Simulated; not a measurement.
# Al, r2SCAN: a self-consistent calculation at fixed positions

Program: an electronic-structure code (development build), plane waves with its own PAW datasets. The system is an isolated atom, molecule or cluster in a periodic box.

## Input

Lengths are in Å, energies in eV and positions fractional. Keys for the starting density, mixing and convergence are left out.

```yaml
crystal:
  lattice:
    - [9.89161, 0.0, 0.0]
    - [0.0, 8.750425, 0.0]
    - [0.0, 0.0, 10.097358]
  atoms:
    - { symbol: Al, position: [0.948547, 0.530518, 0.956285] }
kpoints:
  mp_grid: { grid: [1, 1, 1], shift: [0.0, 0.0, 0.0] }
magnetization:
  spin_polarized: false
scf:
  occupations: { method: gaussian, width: 0.1249 }
  lower_state_search: "off"
hamiltonian:
  pseudopotentials: { kind: paw }
  xc: r2scan
basis:
  ecutwfc: 500
```

## Result

- Free energy: -536.4116 eV per cell, -536.4116 eV per atom (its zero depends on the PAW datasets)
- Energy extrapolated to zero smearing: -536.3468 eV per cell
- Valence electrons: 3
- k-points at the start of the run: 1
- Spin: not polarised

Electrons near each atom are the smooth valence density's integral over a sphere (radii in Å: Al 1.40). The spheres may overlap, only waves up to 11 Å⁻¹ are summed, and the values aren't ionic charges.

| Atom | Electrons |
|---|---|
| Al 1 | 1.52 |

Long-wave Fourier components of the smooth valence density, as its integral over the cell times exp(-iG·r), in electrons:

| h k l | d, Å | Re | Im |
|---|---|---|---|
| 0 0 1 | 10.097 | 2.41 | 0.68 |
| 1 0 0 | 9.892 | 2.36 | 0.79 |
| 0 1 0 | 8.750 | -2.39 | 0.46 |
| 1 0 1 | 7.066 | 1.73 | 1.17 |
| 1 0 -1 | 7.066 | 2.08 | 0.10 |
| 0 1 1 | 6.613 | -2.03 | -0.17 |
| 0 1 -1 | 6.613 | -1.82 | 0.92 |
| 1 1 0 | 6.554 | -2.01 | -0.27 |
| 1 -1 0 | 6.554 | -1.76 | -1.00 |
| 1 1 1 | 5.497 | -1.57 | -0.67 |
| 1 1 -1 | 5.497 | -1.69 | 0.24 |
| 1 -1 1 | 5.497 | -1.20 | -1.21 |
| 1 -1 -1 | 5.497 | -1.66 | -0.41 |
| 0 0 2 | 5.049 | 1.27 | 0.78 |

This state isn't known to be the ground state.
